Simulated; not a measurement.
# Mg4Pb2CdS9, r2SCAN: a self-consistent calculation at fixed positions

Program: an electronic-structure code (development build), plane waves with its own PAW datasets. The cell is a known structure type with other elements put in, at an estimated volume. It was generated, and needn't be a real material.

## Input

Lengths are in Å, energies in eV and positions fractional. Keys for the starting density, mixing and convergence are left out.

```yaml
crystal:
  lattice:
    - [0.0, 3.812638, 0.0]
    - [6.252689, -1.906319, 0.0]
    - [2.468643, 0.0, -14.188556]
  atoms:
    - { symbol: Mg, position: [0.74841, 0.49682, 0.87418] }
    - { symbol: Mg, position: [0.25159, 0.50318, 0.12582] }
    - { symbol: Mg, position: [0.34673, 0.69346, 0.56472] }
    - { symbol: Mg, position: [0.65327, 0.30654, 0.43528] }
    - { symbol: Pb, position: [0.04613, 0.09226, 0.68288] }
    - { symbol: Pb, position: [0.95387, 0.90774, 0.31712] }
    - { symbol: Cd, position: [0.0, 0.0, 0.0] }
    - { symbol: S, position: [0.6358, 0.2716, 0.0361] }
    - { symbol: S, position: [0.3642, 0.7284, 0.9639] }
    - { symbol: S, position: [0.1138, 0.2276, 0.844] }
    - { symbol: S, position: [0.8862, 0.7724, 0.156] }
    - { symbol: S, position: [0.0, 0.0, 0.5] }
    - { symbol: S, position: [0.7064, 0.4128, 0.6146] }
    - { symbol: S, position: [0.2936, 0.5872, 0.3854] }
    - { symbol: S, position: [0.4085, 0.817, 0.7266] }
    - { symbol: S, position: [0.5915, 0.183, 0.2734] }
kpoints:
  mp_grid: { grid: [5, 3, 2], shift: [0.5, 0.5, 0.5] }
magnetization:
  spin_polarized: false
scf:
  occupations: { method: cold, width: 0.1449 }
  lower_state_search: "off"
hamiltonian:
  pseudopotentials: { kind: paw }
  xc: r2scan
basis:
  ecutwfc: 500
```

## Result

- Free energy: -47980.4675 eV per cell, -2998.7792 eV per atom (its zero depends on the PAW datasets)
- Energy extrapolated to zero smearing: -47980.4665 eV per cell
- Valence electrons: 142
- k-points at the start of the run: 15
- Spin: not polarised

Electrons near each atom are the smooth valence density's integral over a sphere (radii in Å: Mg 1.40, Pb 1.40, Cd 1.40, S 1.32). The spheres may overlap, only waves up to 11 Å⁻¹ are summed, and the values aren't ionic charges.

| Atom | Electrons |
|---|---|
| Mg 1 | 8.76 |
| Mg 2 | 8.76 |
| Mg 3 | 8.85 |
| Mg 4 | 8.85 |
| Pb 5 | 11.98 |
| Pb 6 | 11.98 |
| Cd 7 | 18.82 |
| S 8 | 5.30 |
| S 9 | 5.30 |
| S 10 | 5.37 |
| S 11 | 5.37 |
| S 12 | 5.35 |
| S 13 | 5.35 |
| S 14 | 5.35 |
| S 15 | 5.34 |
| S 16 | 5.34 |

Long-wave Fourier components of the smooth valence density, as its integral over the cell times exp(-iG·r), in electrons:

| h k l | d, Å | Re | Im |
|---|---|---|---|
| 0 0 1 | 14.189 | 5.91 | 0.00 |
| 0 0 2 | 7.094 | 16.6 | 0.00 |
| 0 1 0 | 6.160 | 14.0 | 0.00 |
| 0 1 1 | 6.042 | 9.29 | 0.00 |
| 0 1 -1 | 5.327 | -1.94 | 0.00 |
| 0 1 2 | 5.105 | 4.70 | 0.00 |
| 0 0 3 | 4.729 | 21.5 | 0.00 |
| 0 1 -2 | 4.301 | -5.36 | 0.00 |
| 0 1 3 | 4.107 | 25.6 | 0.00 |
| 1 0 0 | 3.642 | 19.3 | 0.00 |
| 1 -1 0 | 3.642 | 19.3 | 0.00 |
| 1 0 1 | 3.572 | 16.1 | 0.00 |
| 1 -1 -1 | 3.572 | 16.1 | 0.00 |
| 0 0 4 | 3.547 | -1.44 | 0.00 |

This state isn't known to be the ground state.
